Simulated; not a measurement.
# Ta2O6SrLi2, r2SCAN: a self-consistent calculation at fixed positions

Program: an electronic-structure code (development build), plane waves with its own PAW datasets. The cell is a crystal's, with a point defect. It was generated, and needn't be a real material.

## Input

Lengths are in Å, energies in eV and positions fractional. Keys for the starting density, mixing and convergence are left out.

```yaml
crystal:
  lattice:
    - [0.001652, 3.996436, -0.110928]
    - [4.049904, 0.001652, -0.067514]
    - [2.18132, 2.254605, -9.462155]
  atoms:
    - { symbol: Ta, position: [0.369886, 0.383903, 0.239954] }
    - { symbol: Ta, position: [0.607268, 0.606026, 0.770901] }
    - { symbol: O, position: [0.735757, 0.726982, 0.563227] }
    - { symbol: O, position: [0.626297, 0.11209, 0.794956] }
    - { symbol: O, position: [0.090783, 0.602821, 0.803116] }
    - { symbol: O, position: [0.359658, 0.887043, 0.205736] }
    - { symbol: O, position: [0.90708, 0.431026, 0.205477] }
    - { symbol: Sr, position: [0.998719, 0.016334, 0.014605] }
    - { symbol: O, position: [0.540791, 0.4888, 0.979796] }
    - { symbol: Li, position: [0.774449, 0.248234, 0.48733] }
    - { symbol: Li, position: [0.258196, 0.764185, 0.495654] }
kpoints:
  mp_grid: { grid: [5, 5, 2], shift: [0.5, 0.0, 0.5] }
magnetization:
  spin_polarized: false
scf:
  occupations: { method: fermi_dirac }
  lower_state_search: "off"
hamiltonian:
  pseudopotentials: { kind: paw }
  xc: r2scan
basis:
  ecutwfc: 500
```

## Result

- Free energy: -27277.6871 eV per cell, -2479.7897 eV per atom (its zero depends on the PAW datasets)
- Energy extrapolated to zero smearing: -27277.6663 eV per cell
- Valence electrons: 78
- k-points at the start of the run: 25
- Spin: not polarised

Electrons near each atom are the smooth valence density's integral over a sphere (radii in Å: Ta 1.40, O 0.95, Sr 1.40, Li 1.40). The spheres may overlap, only waves up to 11 Å⁻¹ are summed, and the values aren't ionic charges.

| Atom | Electrons |
|---|---|
| Ta 1 | 11.23 |
| Ta 2 | 11.73 |
| O 3 | 5.74 |
| O 4 | 5.77 |
| O 5 | 5.79 |
| O 6 | 5.75 |
| O 7 | 5.77 |
| Sr 8 | 8.01 |
| O 9 | 5.74 |
| Li 10 | 2.76 |
| Li 11 | 2.81 |

Long-wave Fourier components of the smooth valence density, as its integral over the cell times exp(-iG·r), in electrons:

| h k l | d, Å | Re | Im |
|---|---|---|---|
| 0 0 1 | 9.358 | 12.9 | 1.82 |
| 0 0 2 | 4.679 | -15.6 | -1.31 |
| 0 1 1 | 3.984 | -11.7 | -6.09 |
| 1 0 1 | 3.949 | -14.5 | -5.69 |
| 0 1 0 | 3.930 | -13.2 | 4.56 |
| 1 0 0 | 3.861 | -9.41 | 5.22 |
| 1 0 2 | 3.450 | 10.4 | 3.07 |
| 0 1 2 | 3.449 | 14.2 | -0.15 |
| 0 1 -1 | 3.346 | 9.05 | -3.51 |
| 1 0 -1 | 3.282 | 13.5 | -0.75 |
| 0 0 3 | 3.119 | -14.5 | 4.86 |
| 1 -1 0 | 2.843 | 4.17 | -1.80 |
| 1 1 1 | 2.842 | 4.59 | 0.16 |
| 1 0 3 | 2.809 | 5.89 | -2.96 |

This state isn't known to be the ground state.
